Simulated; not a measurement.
# As4Te2Zn2, r2SCAN: a self-consistent calculation at fixed positions

Program: an electronic-structure code (development build), plane waves with its own PAW datasets. The cell is a known structure type with other elements put in, at an estimated volume. It was generated, and needn't be a real material.

## Input

Lengths are in Å, energies in eV and positions fractional. Keys for the starting density, mixing and convergence are left out.

```yaml
crystal:
  lattice:
    - [0.0, 6.113949, 0.0]
    - [6.113949, 0.0, 0.0]
    - [3.056974, 3.056974, -6.01151]
  atoms:
    - { symbol: As, position: [0.375, 0.389, 0.75] }
    - { symbol: As, position: [0.611, 0.125, 0.25] }
    - { symbol: As, position: [0.875, 0.861, 0.75] }
    - { symbol: As, position: [0.139, 0.625, 0.25] }
    - { symbol: Te, position: [0.5, 0.5, 0.0] }
    - { symbol: Te, position: [0.25, 0.75, 0.5] }
    - { symbol: Zn, position: [0.0, 0.0, 0.0] }
    - { symbol: Zn, position: [0.75, 0.25, 0.5] }
kpoints:
  mp_grid: { grid: [4, 4, 3], shift: [0.0, 0.0, 0.5] }
magnetization:
  spin_polarized: false
scf:
  occupations: { method: fermi_dirac }
  lower_state_search: "off"
hamiltonian:
  pseudopotentials: { kind: paw }
  xc: r2scan
basis:
  ecutwfc: 500
```

## Result

- Free energy: -40095.7589 eV per cell, -5011.9699 eV per atom (its zero depends on the PAW datasets)
- Energy extrapolated to zero smearing: -40095.6889 eV per cell
- Valence electrons: 116
- k-points at the start of the run: 17
- Spin: not polarised

Electrons near each atom are the smooth valence density's integral over a sphere (radii in Å: As 1.40, Te 1.40, Zn 1.40). The spheres may overlap, only waves up to 11 Å⁻¹ are summed, and the values aren't ionic charges.

| Atom | Electrons |
|---|---|
| As 1 | 14.09 |
| As 2 | 14.09 |
| As 3 | 14.09 |
| As 4 | 14.09 |
| Te 5 | 14.18 |
| Te 6 | 14.18 |
| Zn 7 | 10.99 |
| Zn 8 | 10.99 |

Long-wave Fourier components of the smooth valence density, as its integral over the cell times exp(-iG·r), in electrons:

| h k l | d, Å | Re | Im |
|---|---|---|---|
| 0 1 0 | 5.450 | -4.22 | 4.22 |
| 0 1 1 | 5.450 | -4.22 | -4.22 |
| 1 0 0 | 5.450 | -4.22 | -4.22 |
| 1 0 1 | 5.450 | -4.22 | 4.22 |
| 1 1 0 | 3.510 | 39.2 | 44.0 |
| 1 -1 1 | 3.510 | 39.2 | 44.0 |
| 1 -1 -1 | 3.510 | 39.2 | -44.0 |
| 1 1 2 | 3.510 | 39.2 | -44.0 |
| 0 1 2 | 3.352 | 0.13 | -0.12 |
| 1 0 2 | 3.352 | 0.12 | 0.13 |
| 0 1 -1 | 3.352 | 0.12 | 0.12 |
| 1 0 -1 | 3.352 | 0.12 | -0.12 |
| 0 2 1 | 3.057 | -4.43 | 0.00 |
| 2 0 1 | 3.057 | -4.43 | 0.00 |

This state isn't known to be the ground state.
